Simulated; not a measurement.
# Se2CrK, a composed functional: a self-consistent calculation at fixed positions

Program: an electronic-structure code (development build), plane waves with its own PAW datasets. The cell matches entry 4004049 of the Crystallography Open Database, at 1.029 times its volume per atom.

## Input

Lengths are in Å, energies in eV and positions fractional. Keys for the starting density, mixing and convergence are left out.

```yaml
crystal:
  lattice:
    - [0.0, 3.837093, 0.0]
    - [3.323337, -1.918547, 0.0]
    - [-1.106188, 1.918547, -7.462002]
  atoms:
    - { symbol: Se, position: [0.77273, 0.72715, 0.18169] }
    - { symbol: Se, position: [0.22727, 0.27285, 0.81831] }
    - { symbol: Cr, position: [0.5, 0.0, 0.0], spin: 3.0 }
    - { symbol: K, position: [0.0, 0.5, 0.5] }
kpoints:
  mp_grid: { grid: [3, 3, 1], shift: [0, 0, 0] }
magnetization:
  spin_polarized: true
scf:
  occupations: { method: fermi_dirac, width: 0.0113 }
hamiltonian:
  pseudopotentials: { kind: paw }
  xc:
    exchange: pbe
    correlation: pbe
    exx: { coeff: 0.457, omega: 0.307 }
basis:
  ecutwfc: 420
```

## Result

The hybrid ran on the mesh above. Its free energy and density were then corrected to a 6×6×3 mesh, by adding the change that a PBE run showed between the two meshes.

- Free energy: -15863.9729 eV per cell, -3965.9932 eV per atom (its zero depends on the PAW datasets)
- Valence electrons: 55
- k-points at the start of the run: 5
- Spin: collinear
- Total spin moment of the cell: about 3.0 μB

Electrons near each atom are the smooth valence density's integral over a sphere (radii in Å: Se 1.40, Cr 1.40, K 1.40). The spheres may overlap, only waves up to 11 Å⁻¹ are summed, and the values aren't ionic charges. The spin moments are the program's own, from other spheres that don't overlap.

| Atom | Electrons | Spin moment, μB |
|---|---|---|
| Se 1 | 15.15 | -0.17 |
| Se 2 | 15.15 | -0.17 |
| Cr 3 | 13.02 | 3.19 |
| K 4 | 7.82 | -0.01 |

Long-wave Fourier components of the smooth valence density, as its integral over the cell times exp(-iG·r), in electrons:

| h k l | d, Å | Re | Im |
|---|---|---|---|
| 0 0 1 | 7.462 | 17.4 | 0.00 |
| 0 0 2 | 3.731 | 0.13 | 0.00 |
| 0 1 0 | 3.287 | 1.04 | 0.00 |
| 1 0 0 | 3.287 | -1.06 | 0.00 |
| 1 -1 1 | 3.287 | -1.06 | 0.00 |
| 1 -1 0 | 3.186 | 6.87 | 0.00 |
| 1 0 1 | 3.186 | 6.87 | 0.00 |
| 0 1 -1 | 3.186 | -6.87 | 0.00 |
| 0 1 1 | 2.858 | 31.6 | 0.00 |
| 1 0 -1 | 2.857 | -31.6 | 0.00 |
| 1 -1 2 | 2.857 | -31.6 | 0.00 |
| 1 0 2 | 2.668 | 9.09 | 0.00 |
| 1 -1 -1 | 2.668 | 9.09 | 0.00 |
| 0 1 -2 | 2.668 | -9.07 | 0.00 |

This state isn't known to be the ground state.
